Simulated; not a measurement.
# Au2Cu2Te4, PBE: a self-consistent calculation at fixed positions

Program: an electronic-structure code (development build), plane waves with its own PAW datasets. The cell is a known structure type with other elements put in, then strained and with its atoms displaced. It was generated, and needn't be a real material.

## Input

Lengths are in Å, energies in eV and positions fractional. Keys for the starting density, mixing and convergence are left out.

```yaml
crystal:
  lattice:
    - [5.111528, 0.006584, -0.00602]
    - [0.005678, 4.382828, 0.003177]
    - [-0.003561, 0.005354, 7.582657]
  atoms:
    - { symbol: Au, position: [0.995845, 0.973341, 0.957329] }
    - { symbol: Au, position: [0.978341, 0.023775, 0.493327] }
    - { symbol: Cu, position: [0.546683, 0.596614, 0.985496] }
    - { symbol: Cu, position: [0.431556, 0.504801, 0.517143] }
    - { symbol: Te, position: [0.584707, 0.988887, 0.223652] }
    - { symbol: Te, position: [0.417284, 0.013507, 0.748192] }
    - { symbol: Te, position: [0.143637, 0.579883, 0.285729] }
    - { symbol: Te, position: [0.918896, 0.478016, 0.71629] }
kpoints:
  mp_grid: { grid: [4, 4, 3], shift: [0.5, 0.5, 0.5] }
magnetization:
  spin_polarized: false
scf:
  occupations: { method: cold, width: 0.0339 }
  lower_state_search: "off"
hamiltonian:
  pseudopotentials: { kind: paw }
  xc: pbe
basis:
  ecutwfc: 420
```

## Result

- Free energy: -67465.5186 eV per cell, -8433.1898 eV per atom (its zero depends on the PAW datasets)
- Energy extrapolated to zero smearing: -67465.5185 eV per cell
- Valence electrons: 140
- k-points at the start of the run: 24
- Spin: not polarised

Electrons near each atom are the smooth valence density's integral over a sphere (radii in Å: Au 1.40, Cu 1.40, Te 1.40). The spheres may overlap, only waves up to 11 Å⁻¹ are summed, and the values aren't ionic charges.

| Atom | Electrons |
|---|---|
| Au 1 | 17.86 |
| Au 2 | 17.98 |
| Cu 3 | 18.41 |
| Cu 4 | 18.59 |
| Te 5 | 14.12 |
| Te 6 | 14.11 |
| Te 7 | 14.21 |
| Te 8 | 14.14 |

Long-wave Fourier components of the smooth valence density, as its integral over the cell times exp(-iG·r), in electrons:

| h k l | d, Å | Re | Im |
|---|---|---|---|
| 0 0 1 | 7.583 | -4.60 | 7.70 |
| 1 0 0 | 5.112 | -3.44 | -3.33 |
| 0 1 0 | 4.383 | 0.91 | 14.2 |
| 1 0 -1 | 4.242 | -3.91 | 8.85 |
| 1 0 1 | 4.235 | -9.16 | 14.9 |
| 0 1 1 | 3.797 | 15.3 | 11.2 |
| 0 1 -1 | 3.792 | 1.68 | 13.1 |
| 0 0 2 | 3.791 | 15.2 | 4.13 |
| 1 1 0 | 3.332 | 20.5 | 0.43 |
| 1 -1 0 | 3.323 | 17.3 | 13.5 |
| 1 1 1 | 3.050 | 18.3 | -16.2 |
| 1 1 -1 | 3.050 | -27.1 | -13.7 |
| 1 0 -2 | 3.047 | -5.98 | -6.66 |
| 1 -1 -1 | 3.046 | -13.8 | -11.2 |

This state isn't known to be the ground state.
